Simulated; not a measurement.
# CY, a composed functional: a self-consistent calculation at fixed positions

Program: an electronic-structure code (development build), plane waves with its own PAW datasets. The cell is a known structure type with other elements put in, at an estimated volume. It was generated, and needn't be a real material.

## Input

Lengths are in Å, energies in eV and positions fractional. Keys for the starting density, mixing and convergence are left out.

```yaml
crystal:
  lattice:
    - [3.118758, 0.0, 0.0]
    - [0.0, 3.118758, 0.0]
    - [0.0, 0.0, 3.118758]
  atoms:
    - { symbol: C, position: [0.0, 0.0, 0.0] }
    - { symbol: "Y", position: [0.5, 0.5, 0.5] }
kpoints:
  mp_grid: { grid: [4, 4, 4], shift: [0, 0, 0] }
magnetization:
  spin_polarized: false
scf:
  occupations: { method: fermi_dirac }
hamiltonian:
  pseudopotentials: { kind: paw }
  xc:
    exchange: pbe
    correlation: pbe
    exx: { coeff: 0.154, omega: 0.173 }
basis:
  ecutwfc: 420
```

## Result

The hybrid ran on the mesh above. Its free energy and density were then corrected to a 6×6×6 mesh, by adding the change that a PBE run showed between the two meshes.

- Free energy: -4099.8831 eV per cell, -2049.9415 eV per atom (its zero depends on the PAW datasets)
- Valence electrons: 15
- k-points at the start of the run: 10
- Spin: not polarised

Electrons near each atom are the smooth valence density's integral over a sphere (radii in Å: C 1.06, Y 1.40). The spheres may overlap, only waves up to 11 Å⁻¹ are summed, and the values aren't ionic charges.

| Atom | Electrons |
|---|---|
| C 1 | 3.49 |
| Y 2 | 8.98 |

Long-wave Fourier components of the smooth valence density, as its integral over the cell times exp(-iG·r), in electrons:

| h k l | d, Å | Re | Im |
|---|---|---|---|
| 0 0 1 | 3.119 | -2.95 | 0.00 |
| 0 1 0 | 3.119 | -2.95 | 0.00 |
| 1 0 0 | 3.119 | -2.95 | 0.00 |
| 0 1 1 | 2.205 | 4.82 | 0.00 |
| 0 1 -1 | 2.205 | 4.82 | 0.00 |
| 1 0 1 | 2.205 | 4.82 | 0.00 |
| 1 0 -1 | 2.205 | 4.82 | 0.00 |
| 1 1 0 | 2.205 | 4.82 | 0.00 |
| 1 -1 0 | 2.205 | 4.82 | 0.00 |
| 1 1 1 | 1.801 | -1.56 | 0.00 |
| 1 1 -1 | 1.801 | -1.56 | 0.00 |
| 1 -1 1 | 1.801 | -1.56 | 0.00 |
| 1 -1 -1 | 1.801 | -1.56 | 0.00 |
| 0 0 2 | 1.559 | 1.85 | 0.00 |

This state isn't known to be the ground state.
